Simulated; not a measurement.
# BrNC7H4, r2SCAN: a self-consistent calculation at fixed positions

Program: an electronic-structure code (development build), plane waves with its own PAW datasets. The cell is strained, with displaced atoms. It was generated, and needn't be a real material.

## Input

Lengths are in Å, energies in eV and positions fractional. Keys for the starting density, mixing and convergence are left out.

```yaml
crystal:
  lattice:
    - [4.792787, 4.243279, 0.003198]
    - [4.76349, -4.210639, -0.033804]
    - [0.035794, -0.017814, -4.131084]
  atoms:
    - { symbol: Br, position: [0.265951, 0.276847, 0.991438] }
    - { symbol: "N", position: [0.588592, 0.590598, 0.166176] }
    - { symbol: C, position: [0.085755, 0.075941, 0.780167] }
    - { symbol: C, position: [0.149746, 0.883371, 0.706353] }
    - { symbol: C, position: [0.878901, 0.164512, 0.710629] }
    - { symbol: H, position: [0.310274, 0.82102, 0.786173] }
    - { symbol: H, position: [0.81901, 0.31665, 0.774752] }
    - { symbol: C, position: [0.046044, 0.75014, 0.576147] }
    - { symbol: C, position: [0.748169, 0.041665, 0.541282] }
    - { symbol: H, position: [0.09377, 0.59274, 0.49994] }
    - { symbol: H, position: [0.599934, 0.098018, 0.516327] }
    - { symbol: C, position: [0.827379, 0.816545, 0.455244] }
    - { symbol: C, position: [0.704961, 0.665366, 0.293775] }
kpoints:
  mp_grid: { grid: [3, 3, 4], shift: [0.5, 0.5, 0.0] }
magnetization:
  spin_polarized: false
scf:
  occupations: { method: fermi_dirac }
  lower_state_search: "off"
hamiltonian:
  pseudopotentials: { kind: paw }
  xc: r2scan
basis:
  ecutwfc: 500
```

## Result

- Free energy: -4999.3598 eV per cell, -384.5661 eV per atom (its zero depends on the PAW datasets)
- Energy extrapolated to zero smearing: -4999.3598 eV per cell
- Valence electrons: 44
- k-points at the start of the run: 19
- Spin: not polarised

Electrons near each atom are the smooth valence density's integral over a sphere (radii in Å: Br 1.40, N 1.02, C 1.06, H 0.66). The spheres may overlap, only waves up to 11 Å⁻¹ are summed, and the values aren't ionic charges.

| Atom | Electrons |
|---|---|
| Br 1 | 6.09 |
| N 2 | 5.50 |
| C 3 | 4.62 |
| C 4 | 5.18 |
| C 5 | 4.72 |
| H 6 | 0.85 |
| H 7 | 0.94 |
| C 8 | 4.81 |
| C 9 | 4.59 |
| H 10 | 0.91 |
| H 11 | 1.03 |
| C 12 | 4.40 |
| C 13 | 5.20 |

Long-wave Fourier components of the smooth valence density, as its integral over the cell times exp(-iG·r), in electrons:

| h k l | d, Å | Re | Im |
|---|---|---|---|
| 1 0 0 | 6.354 | 7.16 | 3.44 |
| 0 1 0 | 6.310 | 5.73 | 3.30 |
| 1 1 0 | 4.778 | 3.24 | -0.03 |
| 1 -1 0 | 4.227 | 11.6 | -0.81 |
| 0 0 1 | 4.131 | -4.89 | 5.47 |
| 0 1 1 | 3.479 | -0.43 | 2.69 |
| 1 0 1 | 3.465 | 0.42 | 2.36 |
| 1 0 -1 | 3.461 | -11.8 | -17.2 |
| 0 1 -1 | 3.433 | -11.0 | -16.8 |
| 2 0 0 | 3.177 | -5.15 | -5.61 |
| 0 2 0 | 3.155 | -4.45 | -5.57 |
| 1 1 1 | 3.143 | -3.65 | -0.35 |
| 1 1 -1 | 3.107 | -0.18 | -15.4 |
| 2 1 0 | 2.987 | 3.16 | 3.79 |

This state isn't known to be the ground state.
